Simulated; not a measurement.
# Cu2P4Ho2, PBE +U: a self-consistent calculation at fixed positions

Program: an electronic-structure code (development build), plane waves with its own PAW datasets. The cell is strained, with displaced atoms. It was generated, and needn't be a real material.

## Input

Lengths are in Å, energies in eV and positions fractional. Keys for the starting density, mixing and convergence are left out.

```yaml
crystal:
  lattice:
    - [2.573156, 2.47959, 0.078915]
    - [2.637558, -2.543604, -0.008036]
    - [-0.129646, -0.158085, -9.839257]
  atoms:
    - { symbol: Cu, position: [0.276512, 0.280334, 0.501747], spin: 1.0 }
    - { symbol: Cu, position: [0.736353, 0.694046, 0.503048], spin: -1.0 }
    - { symbol: P, position: [0.338161, 0.269624, 0.001585], spin: 0.0 }
    - { symbol: P, position: [0.762065, 0.827055, 0.00233], spin: 0.0 }
    - { symbol: Ho, position: [0.301165, 0.636505, 0.781852], spin: 4.0 }
    - { symbol: Ho, position: [0.822428, 0.190245, 0.232567], spin: -4.0 }
    - { symbol: P, position: [0.245411, 0.760346, 0.335565], spin: 0.0 }
    - { symbol: P, position: [0.718569, 0.276371, 0.676109], spin: 0.0 }
kpoints:
  mp_grid: { grid: [5, 5, 2], shift: [0.5, 0.5, 0.5] }
magnetization:
  spin_polarized: true
scf:
  occupations: { method: fermi_dirac }
hamiltonian:
  pseudopotentials: { kind: paw }
  xc: pbe
  hubbard:
    projectors: all-electron-ortho-atomic
    sites: [{ species: Cu, l: d, u: 2.27, j: 0.61 }]
basis:
  ecutwfc: 420
```

## Result

- Free energy: -38914.6519 eV per cell, -4864.3315 eV per atom (its zero depends on the PAW datasets)
- Energy extrapolated to zero smearing: -38914.5777 eV per cell
- Valence electrons: 100
- k-points at the start of the run: 25
- Spin: collinear
- Total spin moment of the cell: about 0.0 μB

Electrons near each atom are the smooth valence density's integral over a sphere (radii in Å: Cu 1.40, P 1.39, Ho 1.40). The spheres may overlap, only waves up to 11 Å⁻¹ are summed, and the values aren't ionic charges. The spin moments are the program's own, from other spheres that don't overlap.

| Atom | Electrons | Spin moment, μB |
|---|---|---|
| Cu 1 | 18.94 | 0.00 |
| Cu 2 | 18.92 | 0.00 |
| P 3 | 4.78 | 0.00 |
| P 4 | 4.73 | 0.00 |
| Ho 5 | 19.30 | 3.68 |
| Ho 6 | 19.16 | -3.71 |
| P 7 | 4.96 | -0.01 |
| P 8 | 5.04 | 0.01 |

Long-wave Fourier components of the smooth valence density, as its integral over the cell times exp(-iG·r), in electrons:

| h k l | d, Å | Re | Im |
|---|---|---|---|
| 0 0 1 | 9.832 | -26.0 | 0.33 |
| 0 0 2 | 4.916 | 4.18 | 2.07 |
| 0 1 0 | 3.662 | -12.3 | -3.56 |
| 1 0 0 | 3.569 | -3.60 | -0.31 |
| 0 1 1 | 3.438 | -12.7 | -14.6 |
| 0 1 -1 | 3.425 | 28.2 | 16.5 |
| 1 0 -1 | 3.402 | -19.7 | 10.5 |
| 1 0 1 | 3.309 | 25.1 | -12.3 |
| 0 0 3 | 3.277 | -34.5 | 2.47 |
| 1 0 -2 | 2.949 | -16.8 | 2.58 |
| 0 1 2 | 2.944 | -13.0 | -1.68 |
| 0 1 -2 | 2.929 | 5.49 | 6.06 |
| 1 0 2 | 2.831 | 4.29 | -2.23 |
| 1 1 0 | 2.604 | -1.25 | 4.18 |

This state isn't known to be the ground state. An open f shell has many self-consistent states, and a run often ends in a higher one.
